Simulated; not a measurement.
# La4Be4, a composed functional: a self-consistent calculation at fixed positions

Program: an electronic-structure code (development build), plane waves with its own PAW datasets. The cell is a known structure type with other elements put in, at an estimated volume. It was generated, and needn't be a real material.

## Input

Lengths are in Å, energies in eV and positions fractional. Keys for the starting density, mixing and convergence are left out.

```yaml
crystal:
  lattice:
    - [7.93888, 0.0, 0.0]
    - [0.0, 3.779968, 0.0]
    - [0.0, 0.0, 5.70311]
  atoms:
    - { symbol: La, position: [0.1801, 0.25, 0.1136] }
    - { symbol: La, position: [0.3199, 0.75, 0.6136] }
    - { symbol: La, position: [0.6801, 0.25, 0.3864] }
    - { symbol: La, position: [0.8199, 0.75, 0.8864] }
    - { symbol: Be, position: [0.0303, 0.25, 0.6087] }
    - { symbol: Be, position: [0.4697, 0.75, 0.1087] }
    - { symbol: Be, position: [0.5303, 0.25, 0.8913] }
    - { symbol: Be, position: [0.9697, 0.75, 0.3913] }
kpoints:
  mp_grid: { grid: [2, 3, 2], shift: [0, 0, 0] }
magnetization:
  spin_polarized: false
scf:
  occupations: { method: gaussian, width: 0.0197 }
hamiltonian:
  pseudopotentials: { kind: paw }
  xc: { exchange: pbe, correlation: pbe, exx: { coeff: 0.227 } }
basis:
  ecutwfc: 420
```

## Result

The hybrid ran on the mesh above. Its free energy and density were then corrected to a 3×5×3 mesh, by adding the change that a PBE run showed between the two meshes.

- Free energy: -25381.5128 eV per cell, -3172.6891 eV per atom (its zero depends on the PAW datasets)
- Valence electrons: 52
- k-points at the start of the run: 8
- Spin: not polarised

Electrons near each atom are the smooth valence density's integral over a sphere (radii in Å: La 1.40, Be 1.31). The spheres may overlap, only waves up to 11 Å⁻¹ are summed, and the values aren't ionic charges.

| Atom | Electrons |
|---|---|
| La 1 | 8.29 |
| La 2 | 8.29 |
| La 3 | 8.29 |
| La 4 | 8.29 |
| Be 5 | 1.83 |
| Be 6 | 1.83 |
| Be 7 | 1.83 |
| Be 8 | 1.83 |

Long-wave Fourier components of the smooth valence density, as its integral over the cell times exp(-iG·r), in electrons:

| h k l | d, Å | Re | Im |
|---|---|---|---|
| 1 0 1 | 4.632 | 4.88 | 0.00 |
| 1 0 -1 | 4.632 | 4.88 | 0.00 |
| 2 0 0 | 3.969 | -11.1 | 0.00 |
| 2 0 1 | 3.258 | -8.52 | 0.00 |
| 2 0 -1 | 3.258 | 8.52 | 0.00 |
| 0 1 1 | 3.151 | -9.47 | 0.00 |
| 0 1 -1 | 3.151 | 9.47 | 0.00 |
| 1 1 1 | 2.929 | -10.1 | 0.00 |
| 1 1 -1 | 2.929 | -10.1 | 0.00 |
| 1 -1 1 | 2.929 | 10.1 | 0.00 |
| 1 -1 -1 | 2.929 | 10.1 | 0.00 |
| 0 0 2 | 2.852 | 2.24 | 0.00 |
| 2 1 0 | 2.737 | -10.9 | 0.00 |
| 2 -1 0 | 2.737 | 10.9 | 0.00 |

This state isn't known to be the ground state.
